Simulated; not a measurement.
# Hg2Ag2V2O8, PBE: a self-consistent calculation at fixed positions

Program: an electronic-structure code (development build), plane waves with its own PAW datasets. The cell matches entry 4308659 of the Crystallography Open Database, at 1.002 times its volume per atom.

## Input

Lengths are in Å, energies in eV and positions fractional. Keys for the starting density, mixing and convergence are left out.

```yaml
crystal:
  lattice:
    - [0.0, 5.576785, 0.0]
    - [4.973726, -2.788393, 0.0]
    - [0.566645, 0.0, -7.103271]
  atoms:
    - { symbol: Hg, position: [0.0005, 0.0, 0.5] }
    - { symbol: Hg, position: [0.9999, 0.0, 0.0] }
    - { symbol: Ag, position: [0.63863, 0.27806, 0.24478] }
    - { symbol: Ag, position: [0.36057, 0.72194, 0.75522] }
    - { symbol: V, position: [0.68256, 0.37192, 0.7516] }
    - { symbol: V, position: [0.31064, 0.62808, 0.2484] }
    - { symbol: O, position: [0.341, 0.282, 0.7685] }
    - { symbol: O, position: [0.059, 0.718, 0.2315] }
    - { symbol: O, position: [0.9223, 0.735, 0.738] }
    - { symbol: O, position: [0.1873, 0.265, 0.262] }
    - { symbol: O, position: [0.4965, 0.751, 0.4481] }
    - { symbol: O, position: [0.7455, 0.249, 0.5519] }
    - { symbol: O, position: [0.7728, 0.2396, 0.949] }
    - { symbol: O, position: [0.5332, 0.7604, 0.051] }
kpoints:
  mp_grid: { grid: [4, 4, 3], shift: [0.0, 0.0, 0.0] }
magnetization:
  spin_polarized: false
scf:
  occupations: { method: fermi_dirac }
  lower_state_search: "off"
hamiltonian:
  pseudopotentials: { kind: paw }
  xc: pbe
basis:
  ecutwfc: 420
```

## Result

- Free energy: -53169.6869 eV per cell, -3797.8348 eV per atom (its zero depends on the PAW datasets)
- Energy extrapolated to zero smearing: -53169.6862 eV per cell
- Valence electrons: 152
- k-points at the start of the run: 17
- Spin: not polarised

Electrons near each atom are the smooth valence density's integral over a sphere (radii in Å: Hg 1.40, Ag 1.40, V 1.40, O 0.95). The spheres may overlap, only waves up to 11 Å⁻¹ are summed, and the values aren't ionic charges.

| Atom | Electrons |
|---|---|
| Hg 1 | 18.55 |
| Hg 2 | 18.43 |
| Ag 3 | 17.88 |
| Ag 4 | 17.88 |
| V 5 | 14.29 |
| V 6 | 14.29 |
| O 7 | 5.66 |
| O 8 | 5.66 |
| O 9 | 5.66 |
| O 10 | 5.66 |
| O 11 | 5.63 |
| O 12 | 5.63 |
| O 13 | 5.66 |
| O 14 | 5.66 |

Long-wave Fourier components of the smooth valence density, as the integral over the cell of the density times exp(-iG·r), in electrons:

| h k l | d, Å | Re | Im |
|---|---|---|---|
| 0 0 1 | 7.103 | 1.84 | 0.00 |
| 0 1 0 | 4.958 | 10.2 | 0.00 |
| 1 0 0 | 4.861 | 2.71 | 2.52 |
| 1 -1 0 | 4.861 | 2.71 | 2.52 |
| 0 1 1 | 4.226 | -9.06 | 0.00 |
| 1 0 1 | 4.086 | -2.61 | -1.27 |
| 1 -1 -1 | 4.086 | -2.61 | -1.27 |
| 1 -1 1 | 3.941 | 2.54 | 2.42 |
| 1 0 -1 | 3.941 | 2.54 | 2.42 |
| 0 1 -1 | 3.922 | 8.96 | 0.00 |
| 0 0 2 | 3.552 | -21.7 | 0.00 |
| 0 1 2 | 3.002 | 45.6 | 0.00 |
| 1 -1 -2 | 2.922 | 36.0 | 13.3 |
| 1 0 2 | 2.922 | 36.0 | 13.3 |

This state isn't known to be the ground state.
